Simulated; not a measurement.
# Cr2Ni2, r2SCANh: a self-consistent calculation at fixed positions

Program: an electronic-structure code (development build), plane waves with its own PAW datasets. The cell is a known structure type with other elements put in, then strained and with its atoms displaced. It was generated, and needn't be a real material.

## Input

Lengths are in Å, energies in eV and positions fractional. Keys for the starting density, mixing and convergence are left out.

```yaml
crystal:
  lattice:
    - [3.25962, -0.005877, -0.049442]
    - [-1.6349, 2.702704, 0.019457]
    - [-0.077137, -0.009483, 5.084138]
  atoms:
    - { symbol: Cr, position: [0.974953, 0.99768, 0.991436] }
    - { symbol: Cr, position: [0.005493, 0.024266, 0.510538] }
    - { symbol: Ni, position: [0.355506, 0.680962, 0.256272] }
    - { symbol: Ni, position: [0.656444, 0.316551, 0.757266] }
kpoints:
  mp_grid: { grid: [4, 4, 2], shift: [0, 0, 0] }
magnetization:
  spin_polarized: false
scf:
  occupations: { method: fermi_dirac }
hamiltonian:
  pseudopotentials: { kind: paw }
  xc: r2scanh
basis:
  ecutwfc: 500
```

## Result

The hybrid ran on the mesh above. Its free energy and density were then corrected to a 6×7×4 mesh, by adding the change that an r2SCAN run showed between the two meshes.

- Free energy: -18445.8911 eV per cell, -4611.4728 eV per atom (its zero depends on the PAW datasets)
- Valence electrons: 64
- k-points at the start of the run: 20
- Spin: not polarised

Electrons near each atom are the smooth valence density's integral over a sphere (radii in Å: Cr 1.40, Ni 1.38). The spheres may overlap, only waves up to 11 Å⁻¹ are summed, and the values aren't ionic charges.

| Atom | Electrons |
|---|---|
| Cr 1 | 14.21 |
| Cr 2 | 14.19 |
| Ni 3 | 18.48 |
| Ni 4 | 18.75 |

Long-wave Fourier components of the smooth valence density, as its integral over the cell times exp(-iG·r), in electrons:

| h k l | d, Å | Re | Im |
|---|---|---|---|
| 0 0 1 | 5.082 | 0.11 | 1.46 |
| 1 -1 0 | 2.795 | 4.63 | 2.91 |
| 1 0 0 | 2.785 | 2.29 | 1.67 |
| 0 1 0 | 2.700 | 6.58 | -1.27 |
| 0 0 2 | 2.541 | -8.46 | 1.93 |
| 1 -1 -1 | 2.474 | -21.2 | -0.71 |
| 1 0 -1 | 2.472 | 19.8 | 0.62 |
| 1 -1 1 | 2.424 | 20.7 | -0.69 |
| 1 0 1 | 2.414 | -19.7 | 4.08 |
| 0 1 -1 | 2.388 | -21.8 | -0.79 |
| 0 1 1 | 2.380 | 21.9 | 1.52 |
| 1 0 -2 | 1.904 | 24.2 | 1.47 |
| 1 -1 -2 | 1.903 | 22.0 | 2.13 |
| 1 -1 2 | 1.858 | 21.5 | 0.12 |

This state isn't known to be the ground state.
